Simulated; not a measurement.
# Au2GeS4Se, PBE: a self-consistent calculation at fixed positions

Program: an electronic-structure code (development build), plane waves with its own PAW datasets. The cell is a crystal's, with a point defect. It was generated, and needn't be a real material.

## Input

Lengths are in Å, energies in eV and positions fractional. Keys for the starting density, mixing and convergence are left out.

```yaml
crystal:
  lattice:
    - [0.037938, 5.448699, 0.05172]
    - [5.516249, 0.037938, 0.032957]
    - [2.744425, 2.69205, -5.454979]
  atoms:
    - { symbol: Au, position: [0.76905, 0.237172, 0.479464] }
    - { symbol: Au, position: [0.478238, 0.482936, 0.003091] }
    - { symbol: Ge, position: [0.287392, 0.763652, 0.448305] }
    - { symbol: S, position: [0.07833, 0.671142, 0.235393] }
    - { symbol: S, position: [0.307484, 0.359589, 0.800077] }
    - { symbol: S, position: [0.647665, 0.10597, 0.240106] }
    - { symbol: S, position: [0.940306, 0.876758, 0.734765] }
    - { symbol: Se, position: [0.350204, 0.264856, 0.429892] }
kpoints:
  mp_grid: { grid: [4, 4, 4], shift: [0.5, 0.0, 0.5] }
magnetization:
  spin_polarized: false
scf:
  occupations: { method: fermi_dirac }
  lower_state_search: "off"
hamiltonian:
  pseudopotentials: { kind: paw }
  xc: pbe
basis:
  ecutwfc: 420
```

## Result

- Free energy: -39666.2518 eV per cell, -4958.2815 eV per atom (its zero depends on the PAW datasets)
- Energy extrapolated to zero smearing: -39666.2067 eV per cell
- Valence electrons: 92
- k-points at the start of the run: 32
- Spin: not polarised

Electrons near each atom are the smooth valence density's integral over a sphere (radii in Å: Au 1.40, Ge 1.40, S 1.32, Se 1.40). The spheres may overlap, only waves up to 11 Å⁻¹ are summed, and the values aren't ionic charges.

| Atom | Electrons |
|---|---|
| Au 1 | 18.06 |
| Au 2 | 18.09 |
| Ge 3 | 13.08 |
| S 4 | 5.30 |
| S 5 | 5.40 |
| S 6 | 5.75 |
| S 7 | 5.29 |
| Se 8 | 15.62 |

Long-wave Fourier components of the smooth valence density, as its integral over the cell times exp(-iG·r), in electrons:

| h k l | d, Å | Re | Im |
|---|---|---|---|
| 0 0 1 | 5.496 | -22.2 | -12.3 |
| 0 1 0 | 4.953 | -12.9 | -18.1 |
| 1 0 0 | 4.918 | -20.4 | -10.1 |
| 0 1 1 | 4.907 | -20.3 | 13.1 |
| 1 0 1 | 4.845 | -10.8 | 7.39 |
| 1 1 1 | 3.903 | 0.95 | -0.78 |
| 1 -1 0 | 3.850 | 0.56 | -2.86 |
| 1 1 0 | 3.215 | 25.3 | 17.7 |
| 1 -1 -1 | 3.161 | 27.0 | -8.48 |
| 1 1 2 | 3.150 | 22.0 | -4.48 |
| 1 -1 1 | 3.146 | 22.5 | 12.4 |
| 0 1 -1 | 3.069 | -11.0 | 10.6 |
| 1 0 -1 | 3.067 | -2.51 | -1.76 |
| 0 1 2 | 3.036 | -4.70 | -13.6 |

This state isn't known to be the ground state.
